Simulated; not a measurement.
# As2CaZn2, PBE: a self-consistent calculation at fixed positions

Program: an electronic-structure code (development build), plane waves with its own PAW datasets. The cell is strained, with displaced atoms. It was generated, and needn't be a real material.

## Input

Lengths are in Å, energies in eV and positions fractional. Keys for the starting density, mixing and convergence are left out.

```yaml
crystal:
  lattice:
    - [4.28594, -0.00038, -0.014719]
    - [-2.143299, 3.679182, 0.00889]
    - [-0.024791, 0.002977, 7.190401]
  atoms:
    - { symbol: As, position: [0.33132, 0.684783, 0.259996] }
    - { symbol: As, position: [0.619015, 0.253688, 0.743887] }
    - { symbol: Ca, position: [0.025822, 0.071046, 0.018275] }
    - { symbol: Zn, position: [0.368383, 0.732495, 0.598362] }
    - { symbol: Zn, position: [0.695182, 0.413087, 0.377629] }
kpoints:
  mp_grid: { grid: [5, 5, 3], shift: [0.0, 0.5, 0.5] }
magnetization:
  spin_polarized: false
scf:
  occupations: { method: cold, width: 0.154 }
  lower_state_search: "off"
hamiltonian:
  pseudopotentials: { kind: paw }
  xc: pbe
basis:
  ecutwfc: 420
```

## Result

- Free energy: -18169.6016 eV per cell, -3633.9203 eV per atom (its zero depends on the PAW datasets)
- Energy extrapolated to zero smearing: -18169.6016 eV per cell
- Valence electrons: 64
- k-points at the start of the run: 38
- Spin: not polarised

Electrons near each atom are the smooth valence density's integral over a sphere (radii in Å: As 1.40, Ca 1.40, Zn 1.40). The spheres may overlap, only waves up to 11 Å⁻¹ are summed, and the values aren't ionic charges.

| Atom | Electrons |
|---|---|
| As 1 | 14.23 |
| As 2 | 14.21 |
| Ca 3 | 8.43 |
| Zn 4 | 11.38 |
| Zn 5 | 11.17 |

Long-wave Fourier components of the smooth valence density, as its integral over the cell times exp(-iG·r), in electrons:

| h k l | d, Å | Re | Im |
|---|---|---|---|
| 0 0 1 | 7.190 | -9.80 | -2.19 |
| 1 -1 0 | 3.704 | -16.2 | 0.30 |
| 1 0 0 | 3.703 | -17.0 | -1.38 |
| 0 1 0 | 3.679 | -7.86 | 0.56 |
| 0 0 2 | 3.595 | -12.9 | -0.44 |
| 1 -1 -1 | 3.301 | 5.52 | 5.67 |
| 1 0 -1 | 3.300 | 20.7 | 3.32 |
| 1 0 1 | 3.285 | 6.32 | -6.02 |
| 1 -1 1 | 3.284 | 19.2 | -1.15 |
| 0 1 1 | 3.276 | 23.7 | 1.45 |
| 0 1 -1 | 3.274 | -0.12 | -14.7 |
| 1 -1 -2 | 2.588 | 2.34 | 0.65 |
| 1 0 -2 | 2.587 | 25.2 | -1.85 |
| 1 0 2 | 2.572 | 2.53 | 0.49 |

This state isn't known to be the ground state.
